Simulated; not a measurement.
# Tl4Sn2C8, r2SCAN: a self-consistent calculation at fixed positions

Program: an electronic-structure code (development build), plane waves with its own PAW datasets. The cell is a known structure type with other elements put in, then strained and with its atoms displaced. It was generated, and needn't be a real material.

## Input

Lengths are in Å, energies in eV and positions fractional. Keys for the starting density, mixing and convergence are left out.

```yaml
crystal:
  lattice:
    - [3.336284, -0.012459, -0.005137]
    - [1.688788, -5.537231, 0.073099]
    - [0.016187, 0.143879, -10.488688]
  atoms:
    - { symbol: Tl, position: [0.329845, 0.290582, 0.927906] }
    - { symbol: Tl, position: [0.638017, 0.710371, 0.419649] }
    - { symbol: Tl, position: [0.671033, 0.726298, 0.06621] }
    - { symbol: Tl, position: [0.362194, 0.274211, 0.570242] }
    - { symbol: Sn, position: [0.072176, 0.799717, 0.749971] }
    - { symbol: Sn, position: [0.898251, 0.20987, 0.252329] }
    - { symbol: C, position: [0.267622, 0.446983, 0.378865] }
    - { symbol: C, position: [0.744035, 0.569495, 0.873033] }
    - { symbol: C, position: [0.722357, 0.582023, 0.641703] }
    - { symbol: C, position: [0.275695, 0.432894, 0.123242] }
    - { symbol: C, position: [0.984592, 0.99906, 0.985634] }
    - { symbol: C, position: [0.029548, 0.002626, 0.493876] }
    - { symbol: C, position: [0.464754, 0.085886, 0.757839] }
    - { symbol: C, position: [0.553864, 0.930156, 0.254193] }
kpoints:
  mp_grid: { grid: [6, 3, 2], shift: [0.5, 0.0, 0.0] }
magnetization:
  spin_polarized: false
scf:
  occupations: { method: fermi_dirac, width: 0.0279 }
  lower_state_search: "off"
hamiltonian:
  pseudopotentials: { kind: paw }
  xc: r2scan
basis:
  ecutwfc: 500
```

## Result

- Free energy: -59890.5873 eV per cell, -4277.8991 eV per atom (its zero depends on the PAW datasets)
- Energy extrapolated to zero smearing: -59890.5750 eV per cell
- Valence electrons: 112
- k-points at the start of the run: 18
- Spin: not polarised

Electrons near each atom are the smooth valence density's integral over a sphere (radii in Å: Tl 1.40, Sn 1.40, C 1.06). The spheres may overlap, only waves up to 11 Å⁻¹ are summed, and the values aren't ionic charges.

| Atom | Electrons |
|---|---|
| Tl 1 | 11.74 |
| Tl 2 | 11.65 |
| Tl 3 | 11.61 |
| Tl 4 | 11.55 |
| Sn 5 | 12.36 |
| Sn 6 | 12.25 |
| C 7 | 3.60 |
| C 8 | 3.57 |
| C 9 | 3.47 |
| C 10 | 3.52 |
| C 11 | 3.40 |
| C 12 | 3.40 |
| C 13 | 3.67 |
| C 14 | 3.64 |

Long-wave Fourier components of the smooth valence density, as its integral over the cell times exp(-iG·r), in electrons:

| h k l | d, Å | Re | Im |
|---|---|---|---|
| 0 0 1 | 10.486 | 0.52 | 0.31 |
| 0 1 0 | 5.529 | -1.48 | 0.09 |
| 0 0 2 | 5.243 | 1.87 | 3.00 |
| 0 1 -1 | 4.947 | 4.65 | 0.09 |
| 0 1 1 | 4.837 | -5.17 | 1.26 |
| 0 1 -2 | 3.858 | -8.16 | 0.23 |
| 0 1 2 | 3.753 | -8.97 | -0.96 |
| 0 0 3 | 3.495 | 2.27 | -0.54 |
| 1 1 0 | 3.201 | -10.8 | 1.53 |
| 1 0 0 | 3.187 | -3.25 | 1.38 |
| 1 1 -1 | 3.065 | 12.1 | 2.21 |
| 1 0 1 | 3.059 | 15.0 | 2.09 |
| 1 1 1 | 3.057 | -16.8 | 0.42 |
| 1 0 -1 | 3.040 | -11.0 | -0.01 |

This state isn't known to be the ground state.
